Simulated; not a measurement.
# AuZn2Cu, a composed functional +U: a self-consistent calculation at fixed positions

Program: an electronic-structure code (development build), plane waves with its own PAW datasets. The cell matches entry 1510118 of the Crystallography Open Database, at 1.016 times its volume per atom.

## Input

Lengths are in Å, energies in eV and positions fractional. Keys for the starting density, mixing and convergence are left out.

```yaml
crystal:
  lattice:
    - [0.0, 3.080208, 3.080208]
    - [3.080208, 0.0, 3.080208]
    - [3.080208, 3.080208, 0.0]
  atoms:
    - { symbol: Au, position: [0.0, 0.0, 0.0] }
    - { symbol: Zn, position: [0.25, 0.25, 0.25] }
    - { symbol: Zn, position: [0.75, 0.75, 0.75] }
    - { symbol: Cu, position: [0.5, 0.5, 0.5] }
kpoints:
  mp_grid: { grid: [5, 5, 5], shift: [0.0, 0.0, 0.0] }
magnetization:
  spin_polarized: false
scf:
  occupations: { method: gaussian, width: 0.1546 }
  lower_state_search: "off"
hamiltonian:
  pseudopotentials: { kind: paw }
  xc: { exchange: r2scan, correlation: pbe }
  hubbard:
    projectors: all-electron-ortho-atomic
    sites: [{ species: Au, l: d, u_eff: 1.67 }]
basis:
  ecutwfc: 500
```

## Result

- Free energy: -26442.9386 eV per cell, -6610.7346 eV per atom (its zero depends on the PAW datasets)
- Energy extrapolated to zero smearing: -26442.9284 eV per cell
- Valence electrons: 62
- k-points at the start of the run: 10
- Spin: not polarised

Electrons near each atom are the smooth valence density's integral over a sphere (radii in Å: Au 1.40, Zn 1.40, Cu 1.40). The spheres may overlap, only waves up to 11 Å⁻¹ are summed, and the values aren't ionic charges.

| Atom | Electrons |
|---|---|
| Au 1 | 17.96 |
| Zn 2 | 11.37 |
| Zn 3 | 11.37 |
| Cu 4 | 18.45 |

Eigenvalues of the Hubbard occupation matrices (for one spin):

- Au 1 5d: 0.98 0.98 0.98 0.99 0.99

Long-wave Fourier components of the smooth valence density, as its integral over the cell times exp(-iG·r), in electrons:

| h k l | d, Å | Re | Im |
|---|---|---|---|
| 0 0 1 | 3.557 | -2.24 | 0.00 |
| 0 1 0 | 3.557 | -2.24 | 0.00 |
| 1 0 0 | 3.557 | -2.24 | 0.00 |
| 1 1 1 | 3.557 | -2.24 | 0.00 |
| 0 1 1 | 3.080 | 9.66 | 0.00 |
| 1 0 1 | 3.080 | 9.66 | 0.00 |
| 1 1 0 | 3.080 | 9.66 | 0.00 |
| 1 -1 0 | 2.178 | 33.9 | 0.00 |
| 0 1 -1 | 2.178 | 33.9 | 0.00 |
| 1 0 -1 | 2.178 | 33.9 | 0.00 |
| 1 2 1 | 2.178 | 33.9 | 0.00 |
| 2 1 1 | 2.178 | 33.9 | 0.00 |
| 1 1 2 | 2.178 | 33.9 | 0.00 |
| 0 2 1 | 1.857 | -4.58 | 0.00 |

This state isn't known to be the ground state.
